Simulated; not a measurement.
# Sr6Ga2N6, PBE: a self-consistent calculation at fixed positions

Program: an electronic-structure code (development build), plane waves with its own PAW datasets. The cell is strained, with displaced atoms. It was generated, and needn't be a real material.

## Input

Lengths are in Å, energies in eV and positions fractional. Keys for the starting density, mixing and convergence are left out.

```yaml
crystal:
  lattice:
    - [7.56625, -0.060444, 0.171774]
    - [-3.835471, 6.506171, 0.062121]
    - [0.122534, 0.121914, 5.64607]
  atoms:
    - { symbol: Sr, position: [0.375716, 0.29651, 0.25952] }
    - { symbol: Sr, position: [0.069694, 0.348732, 0.736981] }
    - { symbol: Sr, position: [0.710687, 0.06835, 0.244154] }
    - { symbol: Sr, position: [0.646225, 0.711448, 0.747783] }
    - { symbol: Sr, position: [0.932597, 0.647376, 0.240278] }
    - { symbol: Sr, position: [0.299139, 0.930378, 0.737069] }
    - { symbol: Ga, position: [0.33234, 0.660386, 0.252065] }
    - { symbol: Ga, position: [0.655275, 0.338705, 0.756314] }
    - { symbol: "N", position: [0.086456, 0.387956, 0.255863] }
    - { symbol: "N", position: [0.695951, 0.102352, 0.744015] }
    - { symbol: "N", position: [0.598709, 0.705348, 0.248335] }
    - { symbol: "N", position: [0.885699, 0.580671, 0.769002] }
    - { symbol: "N", position: [0.292769, 0.902445, 0.239812] }
    - { symbol: "N", position: [0.402893, 0.311705, 0.758087] }
kpoints:
  mp_grid: { grid: [3, 3, 3], shift: [0.0, 0.0, 0.5] }
magnetization:
  spin_polarized: false
scf:
  occupations: { method: fermi_dirac, width: 0.0264 }
  lower_state_search: "off"
hamiltonian:
  pseudopotentials: { kind: paw }
  xc: pbe
basis:
  ecutwfc: 420
```

## Result

- Free energy: -31143.1870 eV per cell, -2224.5134 eV per atom (its zero depends on the PAW datasets)
- Energy extrapolated to zero smearing: -31143.1870 eV per cell
- Valence electrons: 116
- k-points at the start of the run: 14
- Spin: not polarised

Electrons near each atom are the smooth valence density's integral over a sphere (radii in Å: Sr 1.40, Ga 1.40, N 1.02). The spheres may overlap, only waves up to 11 Å⁻¹ are summed, and the values aren't ionic charges.

| Atom | Electrons |
|---|---|
| Sr 1 | 8.10 |
| Sr 2 | 8.13 |
| Sr 3 | 8.15 |
| Sr 4 | 8.14 |
| Sr 5 | 8.15 |
| Sr 6 | 8.12 |
| Ga 7 | 12.83 |
| Ga 8 | 13.32 |
| N 9 | 4.71 |
| N 10 | 4.73 |
| N 11 | 4.79 |
| N 12 | 4.84 |
| N 13 | 4.71 |
| N 14 | 4.82 |

Long-wave Fourier components of the smooth valence density, as the integral over the cell of the density times exp(-iG·r), in electrons:

| h k l | d, Å | Re | Im |
|---|---|---|---|
| 1 -1 0 | 6.578 | -12.8 | -0.54 |
| 1 0 0 | 6.478 | -15.8 | 0.92 |
| 0 1 0 | 6.471 | -14.9 | -0.74 |
| 0 0 1 | 5.638 | 0.06 | -0.04 |
| 1 0 1 | 4.387 | -18.2 | 0.44 |
| 0 1 1 | 4.348 | 18.5 | 0.17 |
| 1 -1 1 | 4.315 | 18.4 | -0.96 |
| 1 -1 -1 | 4.247 | -18.9 | -2.47 |
| 0 1 -1 | 4.159 | -19.3 | 1.23 |
| 1 0 -1 | 4.130 | 18.3 | 2.89 |
| 2 -1 0 | 3.780 | -3.75 | 2.58 |
| 1 -2 0 | 3.775 | -5.17 | 1.25 |
| 1 1 0 | 3.719 | -3.06 | -0.01 |
| 2 -2 0 | 3.289 | -17.6 | -0.34 |

This state isn't known to be the ground state.
